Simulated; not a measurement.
# BaTiO3, a composed functional: a self-consistent calculation at fixed positions

Program: an electronic-structure code (development build), plane waves with its own PAW datasets. The cell matches entry 9014627 of the Crystallography Open Database, at 1.015 times its volume per atom.

## Input

Lengths are in Å, energies in eV and positions fractional. Keys for the starting density, mixing and convergence are left out.

```yaml
crystal:
  lattice:
    - [-4.00036464, 0.0, 0.0]
    - [0.0, -2.84957894, 2.8593271]
    - [0.0, 2.84957894, 2.8593271]
  atoms:
    - { symbol: Ba, position: [0.0, 0.0, 0.0] }
    - { symbol: Ti, position: [0.5, 0.5143, 0.5143], spin: 1.0 }
    - { symbol: O, position: [0.0, 0.489, 0.489] }
    - { symbol: O, position: [0.5, 0.99223, 0.50443] }
    - { symbol: O, position: [0.5, 0.50443, 0.99223] }
kpoints:
  mp_grid: { grid: [3, 3, 3], shift: [0, 0, 0] }
magnetization:
  spin_polarized: true
scf:
  occupations: { method: fermi_dirac }
hamiltonian:
  pseudopotentials: { kind: paw }
  xc:
    exchange: pbe
    correlation: pbe
    exx: [{ coeff: 0.232, omega: 0.69 }, { coeff: 0.126 }]
basis:
  ecutwfc: 420
```

## Result

The hybrid ran on the mesh above. Its free energy and density were then corrected to a 5×5×5 mesh, by adding the change that a PBE run showed between the two meshes.

- Free energy: -10162.6143 eV per cell, -2032.5229 eV per atom (its zero depends on the PAW datasets)
- Valence electrons: 40
- k-points at the start of the run: 8
- Spin: collinear, with every site's spin moment under 0.01 μB

Electrons near each atom are the smooth valence density's integral over a sphere (radii in Å: Ba 1.40, Ti 1.40, O 0.95). The spheres may overlap, only waves up to 11 Å⁻¹ are summed, and the values aren't ionic charges.

| Atom | Electrons |
|---|---|
| Ba 1 | 7.43 |
| Ti 2 | 11.59 |
| O 3 | 5.73 |
| O 4 | 5.73 |
| O 5 | 5.73 |

Long-wave Fourier components of the smooth valence density, as its integral over the cell times exp(-iG·r), in electrons:

| h k l | d, Å | Re | Im |
|---|---|---|---|
| 0 0 1 | 4.037 | -8.45 | 0.83 |
| 0 1 0 | 4.037 | -8.45 | 0.83 |
| 1 0 0 | 4.000 | -8.48 | 0.00 |
| 0 1 1 | 2.859 | 5.38 | -0.84 |
| 0 1 -1 | 2.850 | 5.53 | 0.00 |
| 1 0 1 | 2.841 | 5.46 | -1.27 |
| 1 0 -1 | 2.841 | 5.46 | 1.27 |
| 1 1 0 | 2.841 | 5.46 | -1.27 |
| 1 -1 0 | 2.841 | 5.46 | 1.27 |
| 1 1 1 | 2.326 | 7.27 | 1.70 |
| 1 -1 -1 | 2.326 | 7.27 | -1.70 |
| 1 1 -1 | 2.321 | 7.16 | 0.00 |
| 1 -1 1 | 2.321 | 7.16 | 0.00 |
| 0 0 2 | 2.018 | 14.9 | -0.28 |

This state isn't known to be the ground state.
